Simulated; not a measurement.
# Na2, PBEsol: a self-consistent calculation at fixed positions

Program: an electronic-structure code (development build), plane waves with its own PAW datasets. The system is an isolated atom, molecule or cluster in a periodic box.

## Input

Lengths are in Å, energies in eV and positions fractional. Keys for the starting density, mixing and convergence are left out.

```yaml
crystal:
  lattice:
    - [9.01811, 0.0, 0.0]
    - [0.0, 11.417292, 0.0]
    - [0.0, 0.0, 12.322468]
  atoms:
    - { symbol: Na, position: [0.206841, 0.035417, 0.192766] }
    - { symbol: Na, position: [0.187357, 0.906807, 0.863087] }
kpoints:
  mp_grid: { grid: [1, 1, 1], shift: [0.0, 0.0, 0.0] }
magnetization:
  spin_polarized: false
scf:
  occupations: { method: fermi_dirac }
  lower_state_search: "off"
hamiltonian:
  pseudopotentials: { kind: paw }
  xc: pbesol
basis:
  ecutwfc: 420
```

## Result

- Free energy: -2949.9016 eV per cell, -1474.9508 eV per atom (its zero depends on the PAW datasets)
- Energy extrapolated to zero smearing: -2949.8856 eV per cell
- Valence electrons: 18
- k-points at the start of the run: 1
- Spin: not polarised

Electrons near each atom are the smooth valence density's integral over a sphere (radii in Å: Na 1.40). The spheres may overlap, only waves up to 11 Å⁻¹ are summed, and the values aren't ionic charges.

| Atom | Electrons |
|---|---|
| Na 1 | 8.14 |
| Na 2 | 8.14 |

Long-wave Fourier components of the smooth valence density, as its integral over the cell times exp(-iG·r), in electrons:

| h k l | d, Å | Re | Im |
|---|---|---|---|
| 0 0 1 | 12.322 | 8.93 | -1.58 |
| 0 1 0 | 11.417 | 15.7 | 2.88 |
| 1 0 0 | 9.018 | 5.50 | -15.9 |
| 0 1 1 | 8.375 | 2.49 | 0.02 |
| 0 1 -1 | 8.375 | 12.7 | 4.75 |
| 1 0 1 | 7.277 | 1.20 | -7.57 |
| 1 0 -1 | 7.277 | 4.55 | -8.18 |
| 1 1 0 | 7.077 | 7.23 | -12.8 |
| 1 -1 0 | 7.077 | 2.33 | -15.3 |
| 0 0 2 | 6.161 | -6.92 | 2.53 |
| 1 1 1 | 6.137 | 0.44 | -1.25 |
| 1 1 -1 | 6.137 | 8.60 | -10.4 |
| 1 -1 1 | 6.137 | -0.30 | -12.4 |
| 1 -1 -1 | 6.137 | 1.04 | -3.07 |

This state isn't known to be the ground state.
